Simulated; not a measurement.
# Cl4Cd2, r2SCAN: a self-consistent calculation at fixed positions

Program: an electronic-structure code (development build), plane waves with its own PAW datasets. The cell is a known structure type with other elements put in, then strained and with its atoms displaced. It was generated, and needn't be a real material.

## Input

Lengths are in Å, energies in eV and positions fractional. Keys for the starting density, mixing and convergence are left out.

```yaml
crystal:
  lattice:
    - [0.014518, 0.023346, 5.875033]
    - [5.85352, -0.026432, 0.014679]
    - [2.894977, 5.338083, -2.908276]
  atoms:
    - { symbol: Cl, position: [0.134786, 0.060171, 0.22517] }
    - { symbol: Cl, position: [0.905963, 0.907687, 0.812961] }
    - { symbol: Cl, position: [0.430919, 0.274727, 0.796433] }
    - { symbol: Cl, position: [0.587063, 0.709326, 0.216854] }
    - { symbol: Cd, position: [0.276539, 0.023831, 0.016161] }
    - { symbol: Cd, position: [0.754043, 0.978878, 0.039554] }
kpoints:
  mp_grid: { grid: [4, 4, 4], shift: [0.5, 0.0, 0.5] }
magnetization:
  spin_polarized: false
scf:
  occupations: { method: fermi_dirac, width: 0.032 }
  lower_state_search: "off"
hamiltonian:
  pseudopotentials: { kind: paw }
  xc: r2scan
basis:
  ecutwfc: 500
```

## Result

- Free energy: -20869.5347 eV per cell, -3478.2558 eV per atom (its zero depends on the PAW datasets)
- Energy extrapolated to zero smearing: -20869.5347 eV per cell
- Valence electrons: 68
- k-points at the start of the run: 32
- Spin: not polarised

Electrons near each atom are the smooth valence density's integral over a sphere (radii in Å: Cl 1.28, Cd 1.40). The spheres may overlap, only waves up to 11 Å⁻¹ are summed, and the values aren't ionic charges.

| Atom | Electrons |
|---|---|
| Cl 1 | 6.76 |
| Cl 2 | 6.46 |
| Cl 3 | 6.75 |
| Cl 4 | 6.77 |
| Cd 5 | 20.02 |
| Cd 6 | 19.87 |

Long-wave Fourier components of the smooth valence density, as the integral over the cell of the density times exp(-iG·r), in electrons:

| h k l | d, Å | Re | Im |
|---|---|---|---|
| 0 0 1 | 5.363 | 39.7 | -6.42 |
| 1 0 0 | 5.170 | -3.88 | -0.27 |
| 0 1 0 | 5.158 | 41.4 | 0.63 |
| 1 0 -1 | 5.135 | -2.98 | -0.36 |
| 0 1 1 | 5.118 | 41.1 | -6.02 |
| 1 1 0 | 4.157 | -5.82 | 0.62 |
| 1 -1 -1 | 4.136 | -1.02 | -0.18 |
| 1 -1 0 | 3.295 | 14.6 | -2.47 |
| 1 1 -1 | 3.287 | 6.79 | 0.41 |
| 1 1 1 | 3.284 | -18.0 | 2.44 |
| 1 -1 -2 | 3.256 | -15.0 | -0.48 |
| 1 0 1 | 3.065 | -1.26 | 0.55 |
| 0 1 -1 | 3.063 | 23.9 | 4.84 |
| 1 0 -2 | 3.043 | -3.88 | -1.58 |

This state isn't known to be the ground state.
